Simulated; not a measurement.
# Ti4Zr6Sn6, PBE: a self-consistent calculation at fixed positions

Program: an electronic-structure code (development build), plane waves with its own PAW datasets. The cell is a known structure type with other elements put in, at an estimated volume. It was generated, and needn't be a real material.

## Input

Lengths are in Å, energies in eV and positions fractional. Keys for the starting density, mixing and convergence are left out.

```yaml
crystal:
  lattice:
    - [8.489057, 0.0, 0.0]
    - [-4.244529, 7.351743, 0.0]
    - [0.0, 0.0, 5.904132]
  atoms:
    - { symbol: Ti, position: [0.3333, 0.6667, 0.0] }
    - { symbol: Ti, position: [0.6666, 0.3333, 0.5] }
    - { symbol: Ti, position: [0.6667, 0.3333, 0.0] }
    - { symbol: Ti, position: [0.3334, 0.6667, 0.5] }
    - { symbol: Zr, position: [0.239, 0.0, 0.25] }
    - { symbol: Zr, position: [0.239, 0.239, 0.75] }
    - { symbol: Zr, position: [0.0, 0.239, 0.25] }
    - { symbol: Zr, position: [0.761, 0.0, 0.75] }
    - { symbol: Zr, position: [0.761, 0.761, 0.25] }
    - { symbol: Zr, position: [0.0, 0.761, 0.75] }
    - { symbol: Sn, position: [0.61, 0.0, 0.25] }
    - { symbol: Sn, position: [0.61, 0.61, 0.75] }
    - { symbol: Sn, position: [0.0, 0.61, 0.25] }
    - { symbol: Sn, position: [0.39, 0.0, 0.75] }
    - { symbol: Sn, position: [0.39, 0.39, 0.25] }
    - { symbol: Sn, position: [0.0, 0.39, 0.75] }
kpoints:
  mp_grid: { grid: [3, 3, 3], shift: [0.0, 0.0, 0.0] }
magnetization:
  spin_polarized: false
scf:
  occupations: { method: fermi_dirac }
  lower_state_search: "off"
hamiltonian:
  pseudopotentials: { kind: paw }
  xc: pbe
basis:
  ecutwfc: 420
```

## Result

- Free energy: -71254.4285 eV per cell, -4453.4018 eV per atom (its zero depends on the PAW datasets)
- Energy extrapolated to zero smearing: -71254.1466 eV per cell
- Valence electrons: 204
- k-points at the start of the run: 10
- Spin: not polarised

Electrons near each atom are the smooth valence density's integral over a sphere (radii in Å: Ti 1.40, Zr 1.40, Sn 1.40). The spheres may overlap, only waves up to 11 Å⁻¹ are summed, and the values aren't ionic charges.

| Atom | Electrons |
|---|---|
| Ti 1 | 10.68 |
| Ti 2 | 10.68 |
| Ti 3 | 10.68 |
| Ti 4 | 10.68 |
| Zr 5 | 9.88 |
| Zr 6 | 9.88 |
| Zr 7 | 9.88 |
| Zr 8 | 9.88 |
| Zr 9 | 9.88 |
| Zr 10 | 9.88 |
| Sn 11 | 12.44 |
| Sn 12 | 12.44 |
| Sn 13 | 12.44 |
| Sn 14 | 12.44 |
| Sn 15 | 12.44 |
| Sn 16 | 12.44 |

Long-wave Fourier components of the smooth valence density, as its integral over the cell times exp(-iG·r), in electrons:

| h k l | d, Å | Re | Im |
|---|---|---|---|
| 0 1 0 | 7.352 | -11.5 | 0.00 |
| 1 0 0 | 7.352 | -11.6 | 0.00 |
| 1 -1 0 | 7.352 | -11.6 | 0.00 |
| 1 1 0 | 4.245 | -5.56 | 0.00 |
| 1 -2 0 | 4.245 | -5.56 | 0.00 |
| 2 -1 0 | 4.245 | -5.56 | 0.00 |
| 0 2 0 | 3.676 | -4.92 | 0.00 |
| 2 0 0 | 3.676 | -4.90 | 0.00 |
| 2 -2 0 | 3.676 | -4.90 | 0.00 |
| 1 1 1 | 3.446 | 16.0 | 0.00 |
| 1 1 -1 | 3.446 | -16.0 | 0.00 |
| 1 -2 1 | 3.446 | 16.0 | 0.00 |
| 1 -2 -1 | 3.446 | -16.0 | 0.00 |
| 2 -1 1 | 3.446 | -16.0 | 0.00 |

This state isn't known to be the ground state.
